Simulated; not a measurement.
# O10La3Re2, PBE: a self-consistent calculation at fixed positions

Program: an electronic-structure code (development build), plane waves with its own PAW datasets. The cell matches entry 1530887 of the Crystallography Open Database, at 1.022 times its volume per atom.

## Input

Lengths are in Å, energies in eV and positions fractional. Keys for the starting density, mixing and convergence are left out.

```yaml
crystal:
  lattice:
    - [3.979542, 3.961913, 0.0]
    - [3.979542, -3.961913, 0.0]
    - [3.078828, 0.0, -6.472333]
  atoms:
    - { symbol: O, position: [0.6754, 0.6754, 0.5267] }
    - { symbol: O, position: [0.3246, 0.3246, 0.4733] }
    - { symbol: O, position: [0.9037, 0.9037, 0.7189] }
    - { symbol: O, position: [0.0963, 0.0963, 0.2811] }
    - { symbol: La, position: [0.25651, 0.74349, 0.5] }
    - { symbol: La, position: [0.74349, 0.25651, 0.5] }
    - { symbol: O, position: [0.4013, 0.8717, 0.7878] }
    - { symbol: O, position: [0.1283, 0.5987, 0.2122] }
    - { symbol: O, position: [0.5987, 0.1283, 0.2122] }
    - { symbol: O, position: [0.8717, 0.4013, 0.7878] }
    - { symbol: La, position: [0.0, 0.0, 0.0] }
    - { symbol: Re, position: [0.63546, 0.63546, 0.82572] }
    - { symbol: Re, position: [0.36454, 0.36454, 0.17428] }
    - { symbol: O, position: [0.6455, 0.6455, 0.0978] }
    - { symbol: O, position: [0.3545, 0.3545, 0.9022] }
kpoints:
  mp_grid: { grid: [4, 4, 3], shift: [0.5, 0.5, 0.0] }
magnetization:
  spin_polarized: false
scf:
  occupations: { method: fermi_dirac }
  lower_state_search: "off"
hamiltonian:
  pseudopotentials: { kind: paw }
  xc: pbe
basis:
  ecutwfc: 420
```

## Result

- Free energy: -46175.3238 eV per cell, -3078.3549 eV per atom (its zero depends on the PAW datasets)
- Energy extrapolated to zero smearing: -46175.2604 eV per cell
- Valence electrons: 123
- k-points at the start of the run: 16
- Spin: not polarised

Electrons near each atom are the smooth valence density's integral over a sphere (radii in Å: O 0.95, La 1.40, Re 1.40). The spheres may overlap, only waves up to 11 Å⁻¹ are summed, and the values aren't ionic charges.

| Atom | Electrons |
|---|---|
| O 1 | 5.70 |
| O 2 | 5.70 |
| O 3 | 5.77 |
| O 4 | 5.77 |
| La 5 | 8.17 |
| La 6 | 8.17 |
| O 7 | 5.72 |
| O 8 | 5.72 |
| O 9 | 5.72 |
| O 10 | 5.72 |
| La 11 | 8.13 |
| Re 12 | 14.63 |
| Re 13 | 14.63 |
| O 14 | 5.71 |
| O 15 | 5.71 |

Long-wave Fourier components of the smooth valence density, as its integral over the cell times exp(-iG·r), in electrons:

| h k l | d, Å | Re | Im |
|---|---|---|---|
| 0 0 1 | 6.472 | 4.32 | 0.00 |
| 0 1 0 | 5.324 | -12.7 | 0.00 |
| 1 0 0 | 5.324 | -12.7 | 0.00 |
| 1 0 1 | 4.957 | -21.4 | 0.00 |
| 0 1 1 | 4.957 | -21.4 | 0.00 |
| 1 -1 0 | 3.962 | 25.2 | 0.00 |
| 1 1 1 | 3.942 | 19.3 | 0.00 |
| 1 1 0 | 3.594 | 5.62 | 0.00 |
| 0 1 -1 | 3.589 | 13.9 | 0.00 |
| 1 0 -1 | 3.589 | 13.9 | 0.00 |
| 1 -1 1 | 3.379 | 14.5 | 0.00 |
| 1 -1 -1 | 3.379 | 14.5 | 0.00 |
| 0 1 2 | 3.264 | -0.85 | 0.00 |
| 1 0 2 | 3.264 | -0.85 | 0.00 |

This state isn't known to be the ground state.
